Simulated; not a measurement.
# O2S2La2Ag2, a composed functional: a self-consistent calculation at fixed positions

Program: an electronic-structure code (development build), plane waves with its own PAW datasets. The cell is a known structure type with other elements put in, at an estimated volume, with no exact symmetry. It was generated, and needn't be a real material.

## Input

Lengths are in Å, energies in eV and positions fractional. Keys for the starting density, mixing and convergence are left out.

```yaml
crystal:
  lattice:
    - [4.08374587, -0.0432249, 0.03199786]
    - [-0.0432249, 4.29749648, -0.01657478]
    - [0.06819881, -0.03532812, 8.86958622]
  atoms:
    - { symbol: O, position: [0.258942, 0.760331, 0.999205] }
    - { symbol: O, position: [0.748216, 0.234276, 0.001069] }
    - { symbol: S, position: [0.280633, 0.240647, 0.665388] }
    - { symbol: S, position: [0.71851, 0.7744, 0.336177] }
    - { symbol: La, position: [0.252637, 0.241641, 0.138973] }
    - { symbol: La, position: [0.763595, 0.739595, 0.835637] }
    - { symbol: Ag, position: [0.255672, 0.76554, 0.512535] }
    - { symbol: Ag, position: [0.73226, 0.247215, 0.506455] }
kpoints:
  mp_grid: { grid: [5, 4, 2], shift: [0.5, 0.0, 0.0] }
magnetization:
  spin_polarized: false
scf:
  occupations: { method: fermi_dirac, width: 0.0332 }
  lower_state_search: "off"
hamiltonian:
  pseudopotentials: { kind: paw }
  xc: { exchange: { rpbe: 0.48, b88: 0.52 }, correlation: lyp }
basis:
  ecutwfc: 420
```

## Result

- Free energy: -30687.9429 eV per cell, -3835.9929 eV per atom (its zero depends on the PAW datasets)
- Energy extrapolated to zero smearing: -30687.9429 eV per cell
- Valence electrons: 84
- k-points at the start of the run: 22
- Spin: not polarised

Electrons near each atom are the smooth valence density's integral over a sphere (radii in Å: O 0.95, S 1.32, La 1.40, Ag 1.40). The spheres may overlap, only waves up to 11 Å⁻¹ are summed, and the values aren't ionic charges.

| Atom | Electrons |
|---|---|
| O 1 | 5.65 |
| O 2 | 5.66 |
| S 3 | 5.52 |
| S 4 | 5.40 |
| La 5 | 8.19 |
| La 6 | 8.11 |
| Ag 7 | 18.23 |
| Ag 8 | 18.26 |

Long-wave Fourier components of the smooth valence density, as its integral over the cell times exp(-iG·r), in electrons:

| h k l | d, Å | Re | Im |
|---|---|---|---|
| 0 0 1 | 8.869 | -18.7 | 3.01 |
| 0 0 2 | 4.434 | 33.5 | -4.38 |
| 0 1 0 | 4.297 | 3.44 | -0.08 |
| 1 0 0 | 4.083 | -3.69 | -0.09 |
| 0 1 -1 | 3.878 | 2.16 | 0.07 |
| 0 1 1 | 3.855 | -4.59 | -1.41 |
| 1 0 1 | 3.731 | 0.56 | -0.34 |
| 1 0 -1 | 3.687 | 4.70 | -1.09 |
| 0 1 -2 | 3.098 | 14.0 | -0.92 |
| 0 1 2 | 3.074 | -9.78 | -1.78 |
| 1 0 2 | 3.027 | -14.9 | -0.58 |
| 1 -1 0 | 2.990 | -21.3 | -2.24 |
| 1 0 -2 | 2.981 | 11.0 | -1.59 |
| 0 0 3 | 2.956 | -17.7 | 2.57 |

This state isn't known to be the ground state.
